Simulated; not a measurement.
# H2ZrCoPt3, r2SCAN +U: a self-consistent calculation at fixed positions

Program: an electronic-structure code (development build), plane waves with its own PAW datasets. The cell is a stack of two films. It was generated, and needn't be a real material.

## Input

Lengths are in Å, energies in eV and positions fractional. Keys for the starting density, mixing and convergence are left out.

```yaml
crystal:
  lattice:
    - [3.644335, 0.00874, -0.034292]
    - [-0.749035, 3.409678, 0.018594]
    - [-0.074132, 0.026069, 7.675054]
  atoms:
    - { symbol: H, position: [0.613074, 0.190928, 0.210585] }
    - { symbol: H, position: [0.892191, 0.878679, 0.067849] }
    - { symbol: Zr, position: [0.232923, 0.506856, 0.149413] }
    - { symbol: Co, position: [0.683123, 0.963603, 0.783118] }
    - { symbol: Pt, position: [0.195553, 0.454868, 0.784887] }
    - { symbol: Pt, position: [0.696688, 0.477634, 0.470617] }
    - { symbol: Pt, position: [0.164812, 0.959337, 0.489678] }
kpoints:
  mp_grid: { grid: [5, 5, 3], shift: [0.0, 0.5, 0.0] }
magnetization:
  spin_polarized: true
scf:
  occupations: { method: gaussian, width: 0.0102 }
hamiltonian:
  pseudopotentials: { kind: paw }
  xc: r2scan
  hubbard:
    projectors: all-electron-ortho-atomic
    sites: [{ species: Co, l: d, u: 5.41, j: 0.73 }]
basis:
  ecutwfc: 500
```

## Result

- Free energy: -46964.3272 eV per cell, -6709.1896 eV per atom (its zero depends on the PAW datasets)
- Energy extrapolated to zero smearing: -46964.3272 eV per cell
- Valence electrons: 85
- k-points at the start of the run: 38
- Spin: collinear
- Total spin moment of the cell: about 2.4 μB

Electrons near each atom are the smooth valence density's integral over a sphere (radii in Å: H 0.66, Zr 1.40, Co 1.39, Pt 1.40). The spheres may overlap, only waves up to 11 Å⁻¹ are summed, and the values aren't ionic charges. The spin moments are the program's own, from other spheres that don't overlap.

| Atom | Electrons | Spin moment, μB |
|---|---|---|
| H 1 | 0.65 | 0.00 |
| H 2 | 0.64 | 0.00 |
| Zr 3 | 9.81 | 0.00 |
| Co 4 | 16.82 | 1.89 |
| Pt 5 | 17.26 | 0.07 |
| Pt 6 | 17.62 | 0.14 |
| Pt 7 | 17.64 | 0.14 |

Eigenvalues of the Hubbard occupation matrices (spin up; spin down):

- Co 4 3d: 0.92 0.97 0.98 0.99 0.99; 0.04 0.05 0.84 0.95 0.97

Long-wave Fourier components of the smooth valence density, as its integral over the cell times exp(-iG·r), in electrons:

| h k l | d, Å | Re | Im |
|---|---|---|---|
| 0 0 1 | 7.674 | -18.5 | 18.1 |
| 0 0 2 | 3.837 | -1.95 | 9.72 |
| 1 0 0 | 3.561 | 1.70 | -4.29 |
| 0 1 0 | 3.411 | -4.78 | 1.09 |
| 1 0 -1 | 3.252 | 2.43 | -2.64 |
| 1 0 1 | 3.209 | -5.59 | -5.27 |
| 0 1 1 | 3.125 | -2.88 | 6.43 |
| 0 1 -1 | 3.109 | -2.66 | -8.37 |
| 1 -1 0 | 2.775 | 1.16 | 7.14 |
| 1 0 -2 | 2.633 | 10.8 | 1.69 |
| 1 -1 -1 | 2.626 | 14.2 | 27.7 |
| 1 -1 1 | 2.594 | -24.0 | 22.5 |
| 1 0 2 | 2.588 | -2.73 | -1.85 |
| 0 1 2 | 2.558 | -0.01 | 4.41 |

This state isn't known to be the ground state.
